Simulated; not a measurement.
# Cd4Sb4Ca2, r2SCAN: a self-consistent calculation at fixed positions

Program: an electronic-structure code (development build), plane waves with its own PAW datasets. The cell is a crystal's, with a point defect. It was generated, and needn't be a real material.

## Input

Lengths are in Å, energies in eV and positions fractional. Keys for the starting density, mixing and convergence are left out.

```yaml
crystal:
  lattice:
    - [6.963874, 3.998324, -0.002443]
    - [-2.313149, 3.984221, 0.005325]
    - [-0.006347, 0.006384, 7.584688]
  atoms:
    - { symbol: Cd, position: [0.166734, 0.484953, 0.628726] }
    - { symbol: Sb, position: [0.679226, 0.986356, 0.63075] }
    - { symbol: Cd, position: [0.325604, 0.995936, 0.372514] }
    - { symbol: Cd, position: [0.824409, 0.498371, 0.380581] }
    - { symbol: Sb, position: [0.174028, 0.493388, 0.240438] }
    - { symbol: Sb, position: [0.667723, 0.998508, 0.240795] }
    - { symbol: Sb, position: [0.343471, 0.995901, 0.756133] }
    - { symbol: Cd, position: [0.828025, 0.477425, 0.762551] }
    - { symbol: Ca, position: [0.982628, 0.994333, 0.005179] }
    - { symbol: Ca, position: [0.50334, 0.504452, 0.000614] }
kpoints:
  mp_grid: { grid: [3, 4, 3], shift: [0.5, 0.5, 0.5] }
magnetization:
  spin_polarized: false
scf:
  occupations: { method: gaussian, width: 0.2117 }
  lower_state_search: "off"
hamiltonian:
  pseudopotentials: { kind: paw }
  xc: r2scan
basis:
  ecutwfc: 500
```

## Result

- Free energy: -62716.0430 eV per cell, -6271.6043 eV per atom (its zero depends on the PAW datasets)
- Energy extrapolated to zero smearing: -62716.0230 eV per cell
- Valence electrons: 160
- k-points at the start of the run: 18
- Spin: not polarised

Electrons near each atom are the smooth valence density's integral over a sphere (radii in Å: Cd 1.40, Sb 1.40, Ca 1.40). The spheres may overlap, only waves up to 11 Å⁻¹ are summed, and the values aren't ionic charges.

| Atom | Electrons |
|---|---|
| Cd 1 | 18.73 |
| Sb 2 | 13.12 |
| Cd 3 | 18.76 |
| Cd 4 | 18.73 |
| Sb 5 | 13.25 |
| Sb 6 | 13.26 |
| Sb 7 | 13.23 |
| Cd 8 | 18.92 |
| Ca 9 | 8.35 |
| Ca 10 | 8.38 |

Long-wave Fourier components of the smooth valence density, as its integral over the cell times exp(-iG·r), in electrons:

| h k l | d, Å | Re | Im |
|---|---|---|---|
| 1 0 0 | 8.030 | 4.07 | 2.22 |
| 0 0 1 | 7.585 | -27.3 | 2.04 |
| 1 0 -1 | 5.516 | 0.75 | -0.21 |
| 1 0 1 | 5.512 | -5.33 | 8.35 |
| 0 1 0 | 4.607 | -9.89 | -2.29 |
| 2 0 0 | 4.015 | -44.7 | 9.54 |
| 1 -1 0 | 4.004 | -37.1 | -4.96 |
| 1 1 0 | 3.988 | -36.9 | -10.6 |
| 0 1 1 | 3.942 | 5.29 | -8.44 |
| 0 1 -1 | 3.933 | 0.96 | 9.38 |
| 0 0 2 | 3.792 | -34.5 | 5.09 |
| 2 0 -1 | 3.549 | 39.5 | -2.31 |
| 2 0 1 | 3.548 | 26.0 | -0.64 |
| 1 -1 -1 | 3.545 | 24.4 | 6.25 |

This state isn't known to be the ground state.
